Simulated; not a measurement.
# TmMg, PBE: a self-consistent calculation at fixed positions

Program: an electronic-structure code (development build), plane waves with its own PAW datasets. The cell is a known structure type with other elements put in, then strained and with its atoms displaced. It was generated, and needn't be a real material.

## Input

Lengths are in Å, energies in eV and positions fractional. Keys for the starting density, mixing and convergence are left out.

```yaml
crystal:
  lattice:
    - [3.809154, 0.098743, 0.052442]
    - [0.098743, 3.618447, -0.007198]
    - [0.052442, -0.007198, 3.842579]
  atoms:
    - { symbol: Tm, position: [0.48855, 0.505039, 0.494087] }
    - { symbol: Mg, position: [0.029881, 0.027764, 0.110806] }
kpoints:
  mp_grid: { grid: [5, 5, 5], shift: [0.0, 0.5, 0.0] }
magnetization:
  spin_polarized: false
scf:
  occupations: { method: fermi_dirac }
  lower_state_search: "off"
hamiltonian:
  pseudopotentials: { kind: paw }
  xc: pbe
basis:
  ecutwfc: 420
```

## Result

- Free energy: -14834.9763 eV per cell, -7417.4881 eV per atom (its zero depends on the PAW datasets)
- Energy extrapolated to zero smearing: -14834.7894 eV per cell
- Valence electrons: 33
- k-points at the start of the run: 63
- Spin: not polarised

Electrons near each atom are the smooth valence density's integral over a sphere (radii in Å: Tm 1.40, Mg 1.40). The spheres may overlap, only waves up to 11 Å⁻¹ are summed, and the values aren't ionic charges.

| Atom | Electrons |
|---|---|
| Tm 1 | 20.91 |
| Mg 2 | 9.01 |

Long-wave Fourier components of the smooth valence density, as its integral over the cell times exp(-iG·r), in electrons:

| h k l | d, Å | Re | Im |
|---|---|---|---|
| 0 0 1 | 3.841 | -11.7 | -5.75 |
| 1 0 0 | 3.804 | -9.95 | -2.75 |
| 0 1 0 | 3.615 | -9.73 | -0.79 |
| 1 0 1 | 2.741 | 19.1 | -3.61 |
| 1 1 0 | 2.693 | 21.0 | -1.78 |
| 1 0 -1 | 2.667 | 20.5 | 3.77 |
| 0 1 -1 | 2.639 | 20.3 | 2.32 |
| 0 1 1 | 2.626 | 18.8 | -4.99 |
| 1 -1 0 | 2.553 | 20.7 | 1.39 |
| 1 1 1 | 2.222 | -9.92 | -6.28 |
| 1 1 -1 | 2.189 | -7.07 | 1.94 |
| 1 -1 1 | 2.148 | -7.90 | -5.64 |
| 1 -1 -1 | 2.105 | -7.72 | 2.90 |
| 0 0 2 | 1.921 | 12.2 | -4.68 |

This state isn't known to be the ground state.
